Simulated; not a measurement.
# HGe6Fe6, a composed functional: a self-consistent calculation at fixed positions

Program: an electronic-structure code (development build), plane waves with its own PAW datasets. The cell is a known structure type with other elements put in, at an estimated volume. It was generated, and needn't be a real material.

## Input

Lengths are in Å, energies in eV and positions fractional. Keys for the starting density, mixing and convergence are left out.

```yaml
crystal:
  lattice:
    - [4.974461, 0.0, 0.0]
    - [-2.48723, 4.308011, 0.0]
    - [0.0, 0.0, 7.934289]
  atoms:
    - { symbol: H, position: [0.0, 0.0, 0.0] }
    - { symbol: Ge, position: [0.3333, 0.6667, 0.5] }
    - { symbol: Ge, position: [0.6666, 0.3333, 0.5] }
    - { symbol: Ge, position: [0.3333, 0.6667, 0.0] }
    - { symbol: Ge, position: [0.6666, 0.3333, 0.0] }
    - { symbol: Ge, position: [0.0, 0.0, 0.341] }
    - { symbol: Ge, position: [0.0, 0.0, 0.659] }
    - { symbol: Fe, position: [0.5, 0.0, 0.248] }
    - { symbol: Fe, position: [0.5, 0.5, 0.248] }
    - { symbol: Fe, position: [0.0, 0.5, 0.248] }
    - { symbol: Fe, position: [0.0, 0.5, 0.752] }
    - { symbol: Fe, position: [0.5, 0.5, 0.752] }
    - { symbol: Fe, position: [0.5, 0.0, 0.752] }
kpoints:
  mp_grid: { grid: [4, 4, 3], shift: [0.0, 0.0, 0.5] }
magnetization:
  spin_polarized: false
scf:
  occupations: { method: fermi_dirac, width: 0.0798 }
  lower_state_search: "off"
hamiltonian:
  pseudopotentials: { kind: paw }
  xc: { exchange: rpbe, correlation: none }
basis:
  ecutwfc: 420
```

## Result

- Free energy: -52270.7129 eV per cell, -4020.8241 eV per atom (its zero depends on the PAW datasets)
- Energy extrapolated to zero smearing: -52270.4626 eV per cell
- Valence electrons: 181
- k-points at the start of the run: 14
- Spin: not polarised

Electrons near each atom are the smooth valence density's integral over a sphere (radii in Å: H 0.66, Ge 1.40, Fe 1.40). The spheres may overlap, only waves up to 11 Å⁻¹ are summed, and the values aren't ionic charges.

| Atom | Electrons |
|---|---|
| H 1 | 0.54 |
| Ge 2 | 13.30 |
| Ge 3 | 13.30 |
| Ge 4 | 13.23 |
| Ge 5 | 13.23 |
| Ge 6 | 13.12 |
| Ge 7 | 13.12 |
| Fe 8 | 16.20 |
| Fe 9 | 16.20 |
| Fe 10 | 16.20 |
| Fe 11 | 16.20 |
| Fe 12 | 16.20 |
| Fe 13 | 16.20 |

Long-wave Fourier components of the smooth valence density, as its integral over the cell times exp(-iG·r), in electrons:

| h k l | d, Å | Re | Im |
|---|---|---|---|
| 0 0 1 | 7.934 | -12.0 | 0.00 |
| 0 1 0 | 4.308 | -26.0 | 0.00 |
| 1 0 0 | 4.308 | -26.0 | -0.01 |
| 1 -1 0 | 4.308 | -26.0 | -0.01 |
| 0 0 2 | 3.967 | -42.6 | 0.00 |
| 0 1 1 | 3.786 | -11.2 | 0.00 |
| 0 1 -1 | 3.786 | -11.2 | 0.00 |
| 1 0 1 | 3.786 | -11.2 | 0.00 |
| 1 0 -1 | 3.786 | -11.2 | 0.00 |
| 1 -1 1 | 3.786 | -11.2 | 0.00 |
| 1 -1 -1 | 3.786 | -11.2 | 0.00 |
| 0 1 2 | 2.918 | -3.55 | 0.00 |
| 0 1 -2 | 2.918 | -3.55 | 0.00 |
| 1 0 2 | 2.918 | -3.56 | -0.01 |

This state isn't known to be the ground state.
